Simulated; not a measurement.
# Tm2As2, PBE +U: a self-consistent calculation at fixed positions

Program: an electronic-structure code (development build), plane waves with its own PAW datasets. The cell is strained, with displaced atoms. It was generated, and needn't be a real material.

## Input

Lengths are in Å, energies in eV and positions fractional. Keys for the starting density, mixing and convergence are left out.

```yaml
crystal:
  lattice:
    - [-3.194122, 5.848745, 2.853503]
    - [3.021933, -0.094694, 2.870703]
    - [2.966636, 2.830329, -0.039398]
  atoms:
    - { symbol: Tm, position: [0.005365, 0.962872, 0.011356], spin: 2.0 }
    - { symbol: Tm, position: [0.485269, 0.509701, 0.021297], spin: 2.0 }
    - { symbol: As, position: [0.240101, 0.743687, 0.513982] }
    - { symbol: As, position: [0.743243, 0.264022, 0.514241] }
kpoints:
  mp_grid: { grid: [3, 5, 5], shift: [0.5, 0.0, 0.5] }
magnetization:
  spin_polarized: true
scf:
  occupations: { method: fermi_dirac, width: 0.0213 }
hamiltonian:
  pseudopotentials: { kind: paw }
  xc: pbe
  hubbard:
    sites: [{ species: Tm, l: f, u_eff: 5.51 }]
    projectors: all-electron-ortho-atomic
basis:
  ecutwfc: 420
```

## Result

- Free energy: -35538.5741 eV per cell, -8884.6435 eV per atom (its zero depends on the PAW datasets)
- Energy extrapolated to zero smearing: -35538.5681 eV per cell
- Valence electrons: 76
- k-points at the start of the run: 38
- Spin: collinear
- Total spin moment of the cell: about 3.6 μB

Electrons near each atom are the smooth valence density's integral over a sphere (radii in Å: Tm 1.40, As 1.40). The spheres may overlap, only waves up to 11 Å⁻¹ are summed, and the values aren't ionic charges. The spin moments are the program's own, from other spheres that don't overlap.

| Atom | Electrons | Spin moment, μB |
|---|---|---|
| Tm 1 | 20.68 | 1.83 |
| Tm 2 | 20.67 | 1.77 |
| As 3 | 14.22 | 0.00 |
| As 4 | 14.13 | 0.00 |

Long-wave Fourier components of the smooth valence density, as its integral over the cell times exp(-iG·r), in electrons:

| h k l | d, Å | Re | Im |
|---|---|---|---|
| 1 0 0 | 6.876 | 0.34 | -2.61 |
| 0 1 1 | 3.563 | 1.53 | 5.89 |
| 0 1 0 | 3.518 | -1.87 | 5.03 |
| 1 0 1 | 3.484 | -0.33 | -1.05 |
| 1 -1 0 | 3.454 | 10.8 | -3.57 |
| 2 0 0 | 3.438 | 11.3 | -0.35 |
| 0 0 1 | 3.371 | 11.3 | -1.48 |
| 1 1 1 | 3.310 | 11.3 | 1.73 |
| 1 -1 -1 | 3.035 | 50.6 | 4.76 |
| 2 0 1 | 2.898 | 50.1 | -1.00 |
| 1 1 0 | 2.886 | 49.7 | 4.04 |
| 2 -1 0 | 2.783 | 0.61 | -7.96 |
| 1 0 -1 | 2.712 | 0.17 | -2.75 |
| 2 1 1 | 2.616 | -1.65 | 1.53 |

A later search on this cell and these settings reached a state 2.1 meV per atom lower, so the state above isn't the ground state. An open f shell has many self-consistent states, and a run often ends in a higher one.
